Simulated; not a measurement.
# La4O4I4, PBE: a self-consistent calculation at fixed positions

Program: an electronic-structure code (development build), plane waves with its own PAW datasets. The cell is a slab in vacuum. It was generated, and needn't be a real material.

## Input

Lengths are in Å, energies in eV and positions fractional. Keys for the starting density, mixing and convergence are left out.

```yaml
crystal:
  lattice:
    - [9.793227, 0.0, 0.0]
    - [-0.000196, 4.048078, 0.0]
    - [0.0, 0.0, 24.46678116]
  atoms:
    - { symbol: La, position: [0.102819, 0.977954, 0.38445312] }
    - { symbol: La, position: [0.928403, 0.99224, 0.53699718] }
    - { symbol: La, position: [0.788215, 0.500159, 0.42032236] }
    - { symbol: La, position: [0.627002, 0.505636, 0.57226126] }
    - { symbol: O, position: [0.888061, 0.978987, 0.44060316] }
    - { symbol: O, position: [0.7262, 0.990189, 0.59251276] }
    - { symbol: O, position: [0.990887, 0.454932, 0.35944113] }
    - { symbol: O, position: [0.813989, 0.507484, 0.51434405] }
    - { symbol: I, position: [0.539536, 0.001541, 0.46664567] }
    - { symbol: I, position: [0.365155, 0.011703, 0.61221058] }
    - { symbol: I, position: [0.17539, 0.508241, 0.4894485] }
    - { symbol: I, position: [0.019193, 0.482854, 0.64055887] }
kpoints:
  mp_grid: { grid: [2, 5, 1], shift: [0.5, 0.5, 0.0] }
magnetization:
  spin_polarized: false
scf:
  occupations: { method: fermi_dirac }
hamiltonian:
  pseudopotentials: { kind: paw }
  xc: pbe
basis:
  ecutwfc: 420
efield:
  axis: 3
  dipole_correction: true
```

## Result

- Free energy: -57340.4784 eV per cell, -4778.3732 eV per atom (its zero depends on the PAW datasets)
- Energy extrapolated to zero smearing: -57340.4144 eV per cell
- Valence electrons: 136
- k-points at the start of the run: 5
- Spin: not polarised

Electrons near each atom are the smooth valence density's integral over a sphere (radii in Å: La 1.40, O 0.95, I 1.40). The spheres may overlap, only waves up to 11 Å⁻¹ are summed, and the values aren't ionic charges.

| Atom | Electrons |
|---|---|
| La 1 | 8.20 |
| La 2 | 8.29 |
| La 3 | 8.35 |
| La 4 | 8.31 |
| O 5 | 5.71 |
| O 6 | 5.65 |
| O 7 | 5.61 |
| O 8 | 5.73 |
| I 9 | 15.15 |
| I 10 | 15.09 |
| I 11 | 15.14 |
| I 12 | 15.08 |

Long-wave Fourier components of the smooth valence density, as its integral over the cell times exp(-iG·r), in electrons:

| h k l | d, Å | Re | Im |
|---|---|---|---|
| 0 0 1 | 24.467 | -115 | 11.4 |
| 0 0 2 | 12.233 | 64.1 | -14.2 |
| 1 0 0 | 9.793 | 21.0 | 5.87 |
| 1 0 1 | 9.092 | -9.86 | -12.9 |
| 1 0 -1 | 9.092 | -17.5 | -1.97 |
| 0 0 3 | 8.156 | -12.6 | 6.01 |
| 1 0 2 | 7.645 | -6.92 | 19.5 |
| 1 0 -2 | 7.645 | 2.82 | 0.88 |
| 1 0 3 | 6.267 | 15.3 | -19.7 |
| 1 0 -3 | 6.267 | 10.8 | -0.72 |
| 0 0 4 | 6.117 | -15.4 | 8.15 |
| 1 0 4 | 5.188 | -7.91 | 9.24 |
| 1 0 -4 | 5.188 | -13.2 | 0.39 |
| 2 0 0 | 4.897 | 13.0 | -3.59 |

This state isn't known to be the ground state.
